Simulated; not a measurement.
# F2In2, BLYP: a self-consistent calculation at fixed positions

Program: an electronic-structure code (development build), plane waves with its own PAW datasets. The cell is a known structure type with other elements put in, then strained and with its atoms displaced. It was generated, and needn't be a real material.

## Input

Lengths are in Å, energies in eV and positions fractional. Keys for the starting density, mixing and convergence are left out.

```yaml
crystal:
  lattice:
    - [3.663165, -0.030796, -0.029337]
    - [-0.030796, 3.659098, -0.005931]
    - [-0.047486, -0.0096, 5.888854]
  atoms:
    - { symbol: F, position: [0.254942, 0.30466, 0.862644] }
    - { symbol: F, position: [0.829097, 0.79612, 0.178637] }
    - { symbol: In, position: [0.202145, 0.243233, 0.237639] }
    - { symbol: In, position: [0.748412, 0.743607, 0.742626] }
kpoints:
  mp_grid: { grid: [5, 5, 3], shift: [0.0, 0.5, 0.5] }
magnetization:
  spin_polarized: false
scf:
  occupations: { method: fermi_dirac }
  lower_state_search: "off"
hamiltonian:
  pseudopotentials: { kind: paw }
  xc: blyp
basis:
  ecutwfc: 420
```

## Result

- Free energy: -12850.3942 eV per cell, -3212.5985 eV per atom (its zero depends on the PAW datasets)
- Energy extrapolated to zero smearing: -12850.3941 eV per cell
- Valence electrons: 40
- k-points at the start of the run: 38
- Spin: not polarised

Electrons near each atom are the smooth valence density's integral over a sphere (radii in Å: F 0.96, In 1.40). The spheres may overlap, only waves up to 11 Å⁻¹ are summed, and the values aren't ionic charges.

| Atom | Electrons |
|---|---|
| F 1 | 6.68 |
| F 2 | 6.70 |
| In 3 | 11.42 |
| In 4 | 11.27 |

Long-wave Fourier components of the smooth valence density, as its integral over the cell times exp(-iG·r), in electrons:

| h k l | d, Å | Re | Im |
|---|---|---|---|
| 0 0 1 | 5.888 | 7.38 | -0.95 |
| 1 0 0 | 3.662 | 5.09 | -0.38 |
| 0 1 0 | 3.659 | -0.30 | 0.07 |
| 1 0 -1 | 3.133 | 7.82 | 2.44 |
| 0 1 -1 | 3.112 | 6.20 | 1.43 |
| 0 1 1 | 3.103 | -7.16 | -5.46 |
| 1 0 1 | 3.088 | -5.24 | -7.21 |
| 0 0 2 | 2.944 | -19.0 | -0.64 |
| 1 -1 0 | 2.611 | 22.9 | 2.02 |
| 1 1 0 | 2.567 | -20.9 | 2.96 |
| 1 -1 -1 | 2.394 | 5.36 | 1.22 |
| 1 -1 1 | 2.379 | 4.74 | 0.07 |
| 1 1 -1 | 2.365 | -4.41 | 3.10 |
| 1 1 1 | 2.341 | -4.30 | 1.74 |

This state isn't known to be the ground state.
